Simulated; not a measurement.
# Bi2O2IBr, PBE with spin-orbit coupling: a self-consistent calculation at fixed positions

Program: an electronic-structure code (development build), plane waves with its own PAW datasets. The cell is a crystal's, with a point defect. It was generated, and needn't be a real material.

## Input

Lengths are in Å, energies in eV and positions fractional. Keys for the starting density, mixing and convergence are left out.

```yaml
crystal:
  lattice:
    - [3.898433, -0.031428, -0.003993]
    - [-0.031428, 3.962673, 0.008663]
    - [-0.009153, 0.019857, 9.13217]
  atoms:
    - { symbol: Bi, position: [0.230297, 0.275232, 0.151852] }
    - { symbol: Bi, position: [0.793985, 0.758015, 0.8633] }
    - { symbol: O, position: [0.25546, 0.766714, 0.016889] }
    - { symbol: O, position: [0.735969, 0.231431, 0.992308] }
    - { symbol: I, position: [0.244496, 0.196167, 0.671253] }
    - { symbol: Br, position: [0.791025, 0.770736, 0.355307] }
kpoints:
  mp_grid: { grid: [5, 5, 2], shift: [0.0, 0.5, 0.0] }
magnetization:
  noncollinear: true
  spin_orbit: true
scf:
  occupations: { method: methfessel_paxton, width: 0.042 }
hamiltonian:
  pseudopotentials: { kind: paw_fr }
  xc: pbe
total_charge: 2
basis:
  ecutwfc: 420
```

## Result

- Free energy: -36325.4609 eV per cell, -6054.2435 eV per atom (its zero depends on the PAW datasets)
- Energy extrapolated to zero smearing: -36325.4609 eV per cell
- Valence electrons: 64
- k-points at the start of the run: 26
- Spin: spinor wavefunctions, with every site's spin moment under 0.01 μB

Electrons near each atom are the smooth valence density's integral over a sphere (radii in Å: Bi 1.40, O 0.95, I 1.40, Br 1.40). The spheres may overlap, only waves up to 11 Å⁻¹ are summed, and the values aren't ionic charges.

| Atom | Electrons |
|---|---|
| Bi 1 | 12.41 |
| Bi 2 | 12.53 |
| O 3 | 5.52 |
| O 4 | 5.51 |
| I 5 | 14.77 |
| Br 6 | 5.70 |

Long-wave Fourier components of the smooth valence density, as its integral over the cell times exp(-iG·r), in electrons:

| h k l | d, Å | Re | Im |
|---|---|---|---|
| 0 0 1 | 9.132 | 17.0 | 7.78 |
| 0 0 2 | 4.566 | -3.02 | -6.43 |
| 0 1 0 | 3.962 | 4.67 | -7.27 |
| 1 0 0 | 3.898 | 4.72 | -8.46 |
| 0 1 1 | 3.641 | -2.77 | 8.16 |
| 0 1 -1 | 3.629 | -0.36 | -0.88 |
| 1 0 -1 | 3.588 | 2.91 | 3.17 |
| 1 0 1 | 3.583 | -1.07 | 4.32 |
| 0 0 3 | 3.044 | 7.00 | -0.78 |
| 0 1 2 | 2.999 | -24.8 | 4.88 |
| 0 1 -2 | 2.986 | 23.4 | 6.77 |
| 1 0 -2 | 2.967 | 25.2 | 4.76 |
| 1 0 2 | 2.962 | -28.3 | 7.84 |
| 1 -1 0 | 2.801 | 16.9 | -2.92 |

This state isn't known to be the ground state.
